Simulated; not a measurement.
# As2Sb2K2, a composed functional: a self-consistent calculation at fixed positions

Program: an electronic-structure code (development build), plane waves with its own PAW datasets. The cell is a known structure type with other elements put in, then strained and with its atoms displaced. It was generated, and needn't be a real material.

## Input

Lengths are in Å, energies in eV and positions fractional. Keys for the starting density, mixing and convergence are left out.

```yaml
crystal:
  lattice:
    - [2.526456, 3.90895, 0.246052]
    - [-2.40669, 3.839803, 0.107303]
    - [0.307183, 0.451664, 9.913609]
  atoms:
    - { symbol: As, position: [0.351601, 0.354291, 0.258018] }
    - { symbol: As, position: [0.676985, 0.652562, 0.765868] }
    - { symbol: Sb, position: [0.330987, 0.337129, 0.746141] }
    - { symbol: Sb, position: [0.65969, 0.684706, 0.262972] }
    - { symbol: K, position: [0.012696, 0.991708, 0.010019] }
    - { symbol: K, position: [0.985618, 0.030621, 0.500589] }
kpoints:
  mp_grid: { grid: [3, 3, 1], shift: [0, 0, 0] }
magnetization:
  spin_polarized: false
scf:
  occupations: { method: fermi_dirac }
hamiltonian:
  pseudopotentials: { kind: paw }
  xc:
    exchange: pbe
    correlation: pbe
    exx: { coeff: 0.444, omega: 0.263 }
basis:
  ecutwfc: 420
```

## Result

The hybrid ran on the mesh above. Its free energy and density were then corrected to a 4×5×2 mesh, by adding the change that a PBE run showed between the two meshes.

- Free energy: -25780.0097 eV per cell, -4296.6683 eV per atom (its zero depends on the PAW datasets)
- Valence electrons: 78
- k-points at the start of the run: 5
- Spin: not polarised

Electrons near each atom are the smooth valence density's integral over a sphere (radii in Å: As 1.40, Sb 1.40, K 1.40). The spheres may overlap, only waves up to 11 Å⁻¹ are summed, and the values aren't ionic charges.

| Atom | Electrons |
|---|---|
| As 1 | 13.99 |
| As 2 | 13.94 |
| Sb 3 | 13.08 |
| Sb 4 | 13.12 |
| K 5 | 7.84 |
| K 6 | 7.85 |

Long-wave Fourier components of the smooth valence density, as its integral over the cell times exp(-iG·r), in electrons:

| h k l | d, Å | Re | Im |
|---|---|---|---|
| 0 0 1 | 9.871 | -0.81 | -0.49 |
| 0 0 2 | 4.936 | -34.9 | 4.22 |
| 1 0 0 | 4.201 | -11.3 | 0.87 |
| 0 1 0 | 4.106 | -11.8 | 0.12 |
| 1 0 1 | 4.009 | -0.95 | 1.92 |
| 1 1 0 | 3.861 | -7.88 | 0.64 |
| 0 1 1 | 3.791 | 0.41 | 1.08 |
| 0 1 -1 | 3.791 | 0.11 | 3.52 |
| 1 0 -1 | 3.737 | 1.93 | -1.92 |
| 1 1 1 | 3.711 | 3.51 | -2.62 |
| 1 1 -1 | 3.491 | -3.10 | 1.32 |
| 1 0 2 | 3.365 | 29.1 | -3.35 |
| 0 0 3 | 3.290 | 1.34 | -0.83 |
| 1 1 2 | 3.183 | 30.4 | -4.77 |

This state isn't known to be the ground state.
